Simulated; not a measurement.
# BaAg2Ga2, PBE: a self-consistent calculation at fixed positions

Program: an electronic-structure code (development build), plane waves with its own PAW datasets. The cell is a known structure type with other elements put in, then strained and with its atoms displaced. It was generated, and needn't be a real material.

## Input

Lengths are in Å, energies in eV and positions fractional. Keys for the starting density, mixing and convergence are left out.

```yaml
crystal:
  lattice:
    - [0.020411, 4.581794, 0.010928]
    - [4.535164, 0.020411, -0.000807]
    - [2.27874, 2.288209, -5.367409]
  atoms:
    - { symbol: Ba, position: [0.016208, 0.016046, 0.007605] }
    - { symbol: Ag, position: [0.748901, 0.246435, 0.500917] }
    - { symbol: Ag, position: [0.230828, 0.741048, 0.500259] }
    - { symbol: Ga, position: [0.394986, 0.382769, 0.239817] }
    - { symbol: Ga, position: [0.624807, 0.624827, 0.76306] }
kpoints:
  mp_grid: { grid: [4, 4, 4], shift: [0.5, 0.0, 0.0] }
magnetization:
  spin_polarized: false
scf:
  occupations: { method: gaussian, width: 0.0609 }
  lower_state_search: "off"
hamiltonian:
  pseudopotentials: { kind: paw }
  xc: pbe
basis:
  ecutwfc: 420
```

## Result

- Free energy: -28698.0265 eV per cell, -5739.6053 eV per atom (its zero depends on the PAW datasets)
- Energy extrapolated to zero smearing: -28698.0236 eV per cell
- Valence electrons: 74
- k-points at the start of the run: 32
- Spin: not polarised

Electrons near each atom are the smooth valence density's integral over a sphere (radii in Å: Ba 1.40, Ag 1.40, Ga 1.40). The spheres may overlap, only waves up to 11 Å⁻¹ are summed, and the values aren't ionic charges.

| Atom | Electrons |
|---|---|
| Ba 1 | 7.40 |
| Ag 2 | 18.14 |
| Ag 3 | 18.14 |
| Ga 4 | 12.07 |
| Ga 5 | 12.07 |

Long-wave Fourier components of the smooth valence density, as its integral over the cell times exp(-iG·r), in electrons:

| h k l | d, Å | Re | Im |
|---|---|---|---|
| 0 0 1 | 5.372 | -24.6 | -0.22 |
| 1 0 0 | 4.222 | -8.64 | 0.53 |
| 1 0 1 | 4.207 | -11.4 | 0.14 |
| 0 1 1 | 4.179 | -9.66 | -0.28 |
| 0 1 0 | 4.178 | -10.4 | -0.22 |
| 1 1 1 | 3.238 | -3.81 | -5.39 |
| 1 -1 0 | 3.209 | -3.80 | -1.37 |
| 1 0 -1 | 2.828 | 12.3 | -0.83 |
| 1 0 2 | 2.815 | 15.7 | -1.42 |
| 0 1 2 | 2.811 | 13.2 | -1.06 |
| 0 1 -1 | 2.810 | 14.4 | -0.32 |
| 1 1 0 | 2.777 | 27.9 | 1.74 |
| 1 1 2 | 2.769 | 27.3 | 1.34 |
| 1 -1 -1 | 2.759 | 28.4 | 0.74 |

This state isn't known to be the ground state.
